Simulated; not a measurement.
# NBiCa3, a composed functional: a self-consistent calculation at fixed positions

Program: an electronic-structure code (development build), plane waves with its own PAW datasets. The cell is strained, with displaced atoms. It was generated, and needn't be a real material.

## Input

Lengths are in Å, energies in eV and positions fractional. Keys for the starting density, mixing and convergence are left out.

```yaml
crystal:
  lattice:
    - [4.739098, -0.015739, 0.00573]
    - [-0.015739, 4.721885, 0.005682]
    - [0.00573, 0.005682, 4.715644]
  atoms:
    - { symbol: "N", position: [0.508642, 0.512683, 0.489522] }
    - { symbol: Bi, position: [0.029778, 0.012496, 0.989485] }
    - { symbol: Ca, position: [0.001825, 0.51638, 0.512367] }
    - { symbol: Ca, position: [0.478356, 0.992496, 0.515425] }
    - { symbol: Ca, position: [0.492763, 0.488076, 0.986297] }
kpoints:
  mp_grid: { grid: [2, 2, 2], shift: [0, 0, 0] }
magnetization:
  spin_polarized: false
scf:
  occupations: { method: fermi_dirac }
hamiltonian:
  pseudopotentials: { kind: paw }
  xc: { preset: r2scan0, exx: 0.233 }
basis:
  ecutwfc: 500
```

## Result

The hybrid ran on the mesh above. Its free energy and density were then corrected to a 4×4×4 mesh, by adding the change that an r2SCAN run showed between the two meshes.

- Free energy: -18263.4490 eV per cell, -3652.6898 eV per atom (its zero depends on the PAW datasets)
- Valence electrons: 50
- k-points at the start of the run: 8
- Spin: not polarised

Electrons near each atom are the smooth valence density's integral over a sphere (radii in Å: N 1.02, Bi 1.40, Ca 1.40). The spheres may overlap, only waves up to 11 Å⁻¹ are summed, and the values aren't ionic charges.

| Atom | Electrons |
|---|---|
| N 1 | 4.89 |
| Bi 2 | 13.15 |
| Ca 3 | 8.60 |
| Ca 4 | 8.62 |
| Ca 5 | 8.61 |

Long-wave Fourier components of the smooth valence density, as its integral over the cell times exp(-iG·r), in electrons:

| h k l | d, Å | Re | Im |
|---|---|---|---|
| 1 0 0 | 4.739 | -0.82 | -3.35 |
| 0 1 0 | 4.722 | -0.67 | 0.04 |
| 0 0 1 | 4.716 | -0.70 | 2.42 |
| 1 -1 0 | 3.356 | 6.84 | -2.15 |
| 1 0 1 | 3.347 | 6.83 | -1.05 |
| 0 1 1 | 3.341 | 6.79 | -1.94 |
| 1 0 -1 | 3.339 | 6.33 | -1.46 |
| 1 1 0 | 3.334 | 6.53 | -2.55 |
| 0 1 -1 | 3.333 | 6.71 | -2.82 |
| 1 -1 1 | 2.734 | 19.3 | -0.28 |
| 1 -1 -1 | 2.734 | 19.0 | 0.13 |
| 1 1 1 | 2.727 | 18.9 | -0.65 |
| 1 1 -1 | 2.718 | 18.7 | -0.22 |
| 2 0 0 | 2.369 | 21.3 | -0.88 |

This state isn't known to be the ground state.
